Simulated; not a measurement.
# Ni2Cr4O8, PBE +U: a self-consistent calculation at fixed positions

Program: an electronic-structure code (development build), plane waves with its own PAW datasets. The cell matches entry 1011030 of the Crystallography Open Database, at 0.991 times its volume per atom.

## Input

Lengths are in Å, energies in eV and positions fractional. Keys for the starting density, mixing and convergence are left out.

```yaml
crystal:
  lattice:
    - [0.0, 4.13668302, 4.13668302]
    - [4.13668302, 0.0, 4.13668302]
    - [4.13668302, 4.13668302, 0.0]
  atoms:
    - { symbol: Ni, position: [0.0, 0.0, 0.0] }
    - { symbol: Ni, position: [0.25, 0.25, 0.25] }
    - { symbol: Cr, position: [0.625, 0.625, 0.625] }
    - { symbol: Cr, position: [0.125, 0.625, 0.625] }
    - { symbol: Cr, position: [0.625, 0.625, 0.125] }
    - { symbol: Cr, position: [0.625, 0.125, 0.625] }
    - { symbol: O, position: [0.375, 0.375, 0.375] }
    - { symbol: O, position: [0.375, 0.875, 0.875] }
    - { symbol: O, position: [0.375, 0.375, 0.875] }
    - { symbol: O, position: [0.875, 0.375, 0.875] }
    - { symbol: O, position: [0.875, 0.375, 0.375] }
    - { symbol: O, position: [0.875, 0.875, 0.875] }
    - { symbol: O, position: [0.375, 0.875, 0.375] }
    - { symbol: O, position: [0.875, 0.875, 0.375] }
kpoints:
  mp_grid: { grid: [4, 4, 4], shift: [0.0, 0.0, 0.0] }
magnetization:
  spin_polarized: true
scf:
  occupations: { method: fermi_dirac }
hamiltonian:
  pseudopotentials: { kind: paw }
  xc: pbe
  hubbard:
    projectors: all-electron-ortho-atomic
    sites:
      - { species: Cr, l: d, u_eff: 4.87 }
      - { species: Ni, l: d, u_eff: 1.3 }
total_charge: -2
basis:
  ecutwfc: 420
```

## Result

- Free energy: -29692.0870 eV per cell, -2120.8634 eV per atom (its zero depends on the PAW datasets)
- Energy extrapolated to zero smearing: -29691.9951 eV per cell
- Valence electrons: 142
- k-points at the start of the run: 8
- Spin: collinear
- Total spin moment of the cell: about 10.0 μB

Electrons near each atom are the smooth valence density's integral over a sphere (radii in Å: Ni 1.38, Cr 1.40, O 0.95). The spheres may overlap, only waves up to 11 Å⁻¹ are summed, and the values aren't ionic charges. The spin moments are the program's own, from other spheres that don't overlap.

| Atom | Electrons | Spin moment, μB |
|---|---|---|
| Ni 1 | 19.23 | -1.23 |
| Ni 2 | 19.23 | -1.23 |
| Cr 3 | 13.83 | 2.88 |
| Cr 4 | 13.83 | 2.88 |
| Cr 5 | 13.83 | 2.88 |
| Cr 6 | 13.83 | 2.88 |
| O 7 | 5.81 | -0.15 |
| O 8 | 5.81 | -0.15 |
| O 9 | 5.81 | -0.15 |
| O 10 | 5.81 | -0.15 |
| O 11 | 5.81 | -0.15 |
| O 12 | 5.81 | -0.15 |
| O 13 | 5.81 | -0.15 |
| O 14 | 5.81 | -0.15 |

Long-wave Fourier components of the smooth valence density, as its integral over the cell times exp(-iG·r), in electrons:

| h k l | d, Å | Re | Im |
|---|---|---|---|
| 0 0 1 | 4.777 | -0.56 | 0.56 |
| 0 1 0 | 4.777 | -0.56 | 0.56 |
| 1 0 0 | 4.777 | -0.56 | 0.56 |
| 1 1 1 | 4.777 | -0.56 | -0.56 |
| 0 1 -1 | 2.925 | 26.7 | 0.00 |
| 1 0 -1 | 2.925 | 26.7 | 0.00 |
| 1 1 2 | 2.925 | 26.7 | 0.00 |
| 1 2 1 | 2.925 | 26.7 | 0.00 |
| 1 -1 0 | 2.925 | 26.7 | 0.00 |
| 2 1 1 | 2.925 | 26.7 | 0.00 |
| 0 1 2 | 2.494 | 23.9 | 23.9 |
| 0 2 1 | 2.494 | 23.9 | 23.9 |
| 1 0 2 | 2.494 | 23.9 | 23.9 |
| 1 1 -1 | 2.494 | 23.9 | -23.9 |

This state isn't known to be the ground state.
